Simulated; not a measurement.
# Pb4Ga4O16Al4, r2SCAN: a self-consistent calculation at fixed positions

Program: an electronic-structure code (development build), plane waves with its own PAW datasets. The cell is a stack of two films. It was generated, and needn't be a real material.

## Input

Lengths are in Å, energies in eV and positions fractional. Keys for the starting density, mixing and convergence are left out.

```yaml
crystal:
  lattice:
    - [8.474056, -0.005849, -0.001331]
    - [0.003658, -5.295189, 0.008147]
    - [-0.001457, -0.014259, 9.260623]
  atoms:
    - { symbol: Pb, position: [0.621598, 0.687124, 0.287876] }
    - { symbol: Pb, position: [0.12871, 0.569223, 0.312108] }
    - { symbol: Ga, position: [0.824733, 0.124097, 0.42546] }
    - { symbol: Ga, position: [0.927616, 0.093029, 0.096677] }
    - { symbol: Ga, position: [0.432897, 0.115448, 0.428949] }
    - { symbol: Ga, position: [0.312469, 0.109539, 0.116981] }
    - { symbol: O, position: [0.815269, 0.837425, 0.107918] }
    - { symbol: O, position: [0.925975, 0.259262, 0.3004] }
    - { symbol: O, position: [0.457746, 0.82725, 0.101623] }
    - { symbol: O, position: [0.325001, 0.253739, 0.308921] }
    - { symbol: O, position: [0.894714, 0.802076, 0.430012] }
    - { symbol: O, position: [0.374038, 0.761023, 0.443367] }
    - { symbol: O, position: [0.62613, 0.06138, 0.369424] }
    - { symbol: O, position: [0.138297, 0.995829, 0.058567] }
    - { symbol: Pb, position: [0.120554, 0.800773, 0.613989] }
    - { symbol: Pb, position: [0.606774, 0.870481, 0.590614] }
    - { symbol: Al, position: [0.306791, 0.760056, 0.893572] }
    - { symbol: Al, position: [0.411569, 0.292877, 0.746684] }
    - { symbol: Al, position: [0.79313, 0.293768, 0.734981] }
    - { symbol: Al, position: [0.913615, 0.749892, 0.879821] }
    - { symbol: O, position: [0.299449, 0.438345, 0.590139] }
    - { symbol: O, position: [0.917021, 0.446514, 0.626945] }
    - { symbol: O, position: [0.363616, 0.997657, 0.77242] }
    - { symbol: O, position: [0.869206, 0.005451, 0.766967] }
    - { symbol: O, position: [0.414766, 0.483019, 0.881933] }
    - { symbol: O, position: [0.816696, 0.486884, 0.892835] }
    - { symbol: O, position: [0.62819, 0.286733, 0.689618] }
    - { symbol: O, position: [0.126144, 0.728069, 0.844994] }
kpoints:
  mp_grid: { grid: [2, 4, 2], shift: [0.5, 0.5, 0.5] }
magnetization:
  spin_polarized: false
scf:
  occupations: { method: fermi_dirac, width: 0.0335 }
  lower_state_search: "off"
hamiltonian:
  pseudopotentials: { kind: paw }
  xc: r2scan
basis:
  ecutwfc: 500
```

## Result

- Free energy: -74102.2766 eV per cell, -2646.5099 eV per atom (its zero depends on the PAW datasets)
- Energy extrapolated to zero smearing: -74102.2766 eV per cell
- Valence electrons: 216
- k-points at the start of the run: 8
- Spin: not polarised

Electrons near each atom are the smooth valence density's integral over a sphere (radii in Å: Pb 1.40, Ga 1.40, O 0.95, Al 1.40). The spheres may overlap, only waves up to 11 Å⁻¹ are summed, and the values aren't ionic charges.

| Atom | Electrons |
|---|---|
| Pb 1 | 11.99 |
| Pb 2 | 11.79 |
| Ga 3 | 13.93 |
| Ga 4 | 12.92 |
| Ga 5 | 13.89 |
| Ga 6 | 12.94 |
| O 7 | 5.73 |
| O 8 | 5.86 |
| O 9 | 5.58 |
| O 10 | 5.89 |
| O 11 | 5.66 |
| O 12 | 5.61 |
| O 13 | 5.95 |
| O 14 | 5.80 |
| Pb 15 | 11.91 |
| Pb 16 | 12.04 |
| Al 17 | 4.44 |
| Al 18 | 4.84 |
| Al 19 | 6.47 |
| Al 20 | 4.08 |
| O 21 | 5.59 |
| O 22 | 5.70 |
| O 23 | 5.91 |
| O 24 | 5.87 |
| O 25 | 5.89 |
| O 26 | 5.85 |
| O 27 | 5.96 |
| O 28 | 5.95 |

Long-wave Fourier components of the smooth valence density, as its integral over the cell times exp(-iG·r), in electrons:

| h k l | d, Å | Re | Im |
|---|---|---|---|
| 0 0 1 | 9.261 | -29.4 | -18.9 |
| 1 0 0 | 8.474 | -0.32 | -1.08 |
| 1 0 -1 | 6.253 | 12.8 | -11.1 |
| 1 0 1 | 6.251 | 13.2 | -8.46 |
| 0 1 0 | 5.295 | 35.3 | 7.38 |
| 0 0 2 | 4.630 | -2.33 | 1.37 |
| 0 1 1 | 4.603 | -7.94 | -15.7 |
| 0 1 -1 | 4.591 | 9.20 | 11.7 |
| 1 1 0 | 4.493 | -2.26 | 9.38 |
| 1 -1 0 | 4.488 | -9.34 | 4.75 |
| 2 0 0 | 4.237 | -1.11 | 27.8 |
| 1 0 -2 | 4.064 | 6.11 | 6.35 |
| 1 0 2 | 4.063 | -7.42 | -8.33 |
| 1 1 1 | 4.046 | 1.95 | -5.02 |

This state isn't known to be the ground state.
